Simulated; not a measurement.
# PbBLa3, HSE06: a self-consistent calculation at fixed positions

Program: an electronic-structure code (development build), plane waves with its own PAW datasets. The cell is a known structure type with other elements put in, then strained and with its atoms displaced. It was generated, and needn't be a real material.

## Input

Lengths are in Å, energies in eV and positions fractional. Keys for the starting density, mixing and convergence are left out.

```yaml
crystal:
  lattice:
    - [5.120599, 0.022976, 0.014014]
    - [0.022976, 5.24197, -0.026359]
    - [0.014014, -0.026359, 5.200349]
  atoms:
    - { symbol: Pb, position: [0.00987, 0.006006, 0.963476] }
    - { symbol: B, position: [0.507631, 0.542203, 0.543225] }
    - { symbol: La, position: [0.992944, 0.516138, 0.536823] }
    - { symbol: La, position: [0.53883, 0.005133, 0.510269] }
    - { symbol: La, position: [0.464608, 0.582943, 0.031247] }
kpoints:
  mp_grid: { grid: [2, 2, 2], shift: [0, 0, 0] }
magnetization:
  spin_polarized: false
scf:
  occupations: { method: fermi_dirac }
hamiltonian:
  pseudopotentials: { kind: paw }
  xc: hse06
basis:
  ecutwfc: 420
```

## Result

The hybrid ran on the mesh above. Its free energy and density were then corrected to a 4×4×4 mesh, by adding the change that a PBE run showed between the two meshes.

- Free energy: -30830.9817 eV per cell, -6166.1963 eV per atom (its zero depends on the PAW datasets)
- Valence electrons: 50
- k-points at the start of the run: 8
- Spin: not polarised

Electrons near each atom are the smooth valence density's integral over a sphere (radii in Å: Pb 1.40, B 1.15, La 1.40). The spheres may overlap, only waves up to 11 Å⁻¹ are summed, and the values aren't ionic charges.

| Atom | Electrons |
|---|---|
| Pb 1 | 12.15 |
| B 2 | 2.85 |
| La 3 | 8.31 |
| La 4 | 8.30 |
| La 5 | 8.29 |

Long-wave Fourier components of the smooth valence density, as its integral over the cell times exp(-iG·r), in electrons:

| h k l | d, Å | Re | Im |
|---|---|---|---|
| 0 1 0 | 5.242 | 2.26 | 4.58 |
| 0 0 1 | 5.200 | 1.02 | 4.03 |
| 1 0 0 | 5.120 | 1.53 | -0.06 |
| 0 1 -1 | 3.711 | 5.74 | -0.19 |
| 1 1 0 | 3.679 | 5.62 | -1.39 |
| 0 1 1 | 3.673 | 6.38 | 2.94 |
| 1 0 1 | 3.659 | 5.36 | 0.11 |
| 1 -1 0 | 3.647 | 4.47 | 4.10 |
| 1 0 -1 | 3.639 | 5.91 | -6.66 |
| 1 1 -1 | 3.008 | 17.4 | -2.88 |
| 1 -1 1 | 3.001 | 17.0 | 2.22 |
| 1 1 1 | 2.999 | 17.2 | -2.51 |
| 1 -1 -1 | 2.970 | 15.7 | 1.45 |
| 0 2 0 | 2.621 | 14.7 | -4.62 |

This state isn't known to be the ground state.
